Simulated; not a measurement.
# P3Ag3Sr3, a composed functional: a self-consistent calculation at fixed positions

Program: an electronic-structure code (development build), plane waves with its own PAW datasets. The cell is a known structure type with other elements put in, then strained and with its atoms displaced. It was generated, and needn't be a real material.

## Input

Lengths are in Å, energies in eV and positions fractional. Keys for the starting density, mixing and convergence are left out.

```yaml
crystal:
  lattice:
    - [7.710285, 0.024276, -0.111494]
    - [-3.834119, 6.419055, -0.081976]
    - [-0.066058, -0.094221, 4.27039]
  atoms:
    - { symbol: P, position: [0.337745, 0.657921, 0.984037] }
    - { symbol: P, position: [0.669791, 0.332326, 0.002043] }
    - { symbol: Ag, position: [0.266037, 0.015852, 0.017713] }
    - { symbol: Ag, position: [0.760792, 0.756603, 0.019972] }
    - { symbol: Ag, position: [0.001083, 0.245039, 0.006205] }
    - { symbol: Sr, position: [0.584536, 0.997857, 0.513538] }
    - { symbol: Sr, position: [0.421307, 0.406954, 0.507072] }
    - { symbol: Sr, position: [0.004819, 0.591466, 0.502547] }
    - { symbol: P, position: [0.002715, 0.998656, 0.490327] }
kpoints:
  mp_grid: { grid: [3, 3, 4], shift: [0.0, 0.5, 0.5] }
magnetization:
  spin_polarized: false
scf:
  occupations: { method: fermi_dirac }
  lower_state_search: "off"
hamiltonian:
  pseudopotentials: { kind: paw }
  xc: { exchange: pbe, correlation: none }
basis:
  ecutwfc: 420
```

## Result

- Free energy: -35269.3927 eV per cell, -3918.8214 eV per atom (its zero depends on the PAW datasets)
- Energy extrapolated to zero smearing: -35269.3915 eV per cell
- Valence electrons: 102
- k-points at the start of the run: 18
- Spin: not polarised

Electrons near each atom are the smooth valence density's integral over a sphere (radii in Å: P 1.39, Ag 1.40, Sr 1.40). The spheres may overlap, only waves up to 11 Å⁻¹ are summed, and the values aren't ionic charges.

| Atom | Electrons |
|---|---|
| P 1 | 4.43 |
| P 2 | 4.46 |
| Ag 3 | 17.99 |
| Ag 4 | 18.01 |
| Ag 5 | 17.99 |
| Sr 6 | 8.08 |
| Sr 7 | 8.08 |
| Sr 8 | 8.07 |
| P 9 | 4.38 |

Long-wave Fourier components of the smooth valence density, as the integral over the cell of the density times exp(-iG·r), in electrons:

| h k l | d, Å | Re | Im |
|---|---|---|---|
| 1 0 0 | 6.626 | 10.6 | -0.04 |
| 1 -1 0 | 6.594 | 12.3 | -1.07 |
| 0 1 0 | 6.426 | 12.7 | -1.77 |
| 0 0 1 | 4.266 | 29.6 | -3.20 |
| 2 -1 0 | 3.854 | -11.8 | 19.7 |
| 1 1 0 | 3.753 | -15.7 | -15.7 |
| 1 -2 0 | 3.736 | -11.5 | -16.5 |
| 1 0 -1 | 3.668 | 12.4 | 1.40 |
| 0 1 -1 | 3.627 | 12.7 | 0.10 |
| 1 -1 -1 | 3.587 | 15.1 | 2.68 |
| 1 -1 1 | 3.577 | 12.0 | -1.86 |
| 1 0 1 | 3.511 | 12.9 | -1.25 |
| 0 1 1 | 3.485 | 14.4 | -3.32 |
| 2 0 0 | 3.313 | -2.70 | 3.87 |

This state isn't known to be the ground state.
